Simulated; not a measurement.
# PbSe, a composed functional: a self-consistent calculation at fixed positions

Program: an electronic-structure code (development build), plane waves with its own PAW datasets. The cell is a known structure type with other elements put in, then strained and with its atoms displaced. It was generated, and needn't be a real material.

## Input

Lengths are in Å, energies in eV and positions fractional. Keys for the starting density, mixing and convergence are left out.

```yaml
crystal:
  lattice:
    - [-0.019782, 2.979752, 2.966651]
    - [2.916969, -0.020957, 2.967826]
    - [2.917287, 2.981245, -0.021275]
  atoms:
    - { symbol: Pb, position: [0.934862, 0.087364, 0.033964] }
    - { symbol: Se, position: [0.433696, 0.453165, 0.603787] }
kpoints:
  mp_grid: { grid: [5, 5, 5], shift: [0.0, 0.0, 0.0] }
magnetization:
  spin_polarized: false
scf:
  occupations: { method: tetrahedron }
  lower_state_search: "off"
hamiltonian:
  pseudopotentials: { kind: paw }
  xc: { exchange: r2scan, correlation: pbe }
basis:
  ecutwfc: 500
```

## Result

- Free energy: -17397.6512 eV per cell, -8698.8256 eV per atom (its zero depends on the PAW datasets)
- Valence electrons: 30
- k-points at the start of the run: 63
- Spin: not polarised

Electrons near each atom are the smooth valence density's integral over a sphere (radii in Å: Pb 1.40, Se 1.40). The spheres may overlap, only waves up to 11 Å⁻¹ are summed, and the values aren't ionic charges.

| Atom | Electrons |
|---|---|
| Pb 1 | 12.01 |
| Se 2 | 15.22 |

Long-wave Fourier components of the smooth valence density, as its integral over the cell times exp(-iG·r), in electrons:

| h k l | d, Å | Re | Im |
|---|---|---|---|
| 0 0 1 | 3.432 | -1.15 | 5.37 |
| 0 1 0 | 3.432 | -4.07 | -7.79 |
| 1 0 0 | 3.430 | -3.08 | -1.43 |
| 1 1 1 | 3.400 | -3.88 | -3.57 |
| 1 0 1 | 2.991 | 18.0 | -1.13 |
| 1 1 0 | 2.978 | 15.6 | 6.17 |
| 0 1 1 | 2.927 | 15.4 | -8.79 |
| 0 1 -1 | 2.118 | 9.26 | 5.11 |
| 2 1 1 | 2.102 | 11.9 | 4.01 |
| 1 -1 0 | 2.099 | 10.8 | 4.81 |
| 1 0 -1 | 2.095 | 7.67 | 9.83 |
| 1 1 2 | 2.085 | 10.6 | -7.00 |
| 1 2 1 | 2.080 | 10.4 | -0.80 |
| 1 -1 1 | 1.805 | -3.35 | 5.95 |

This state isn't known to be the ground state.
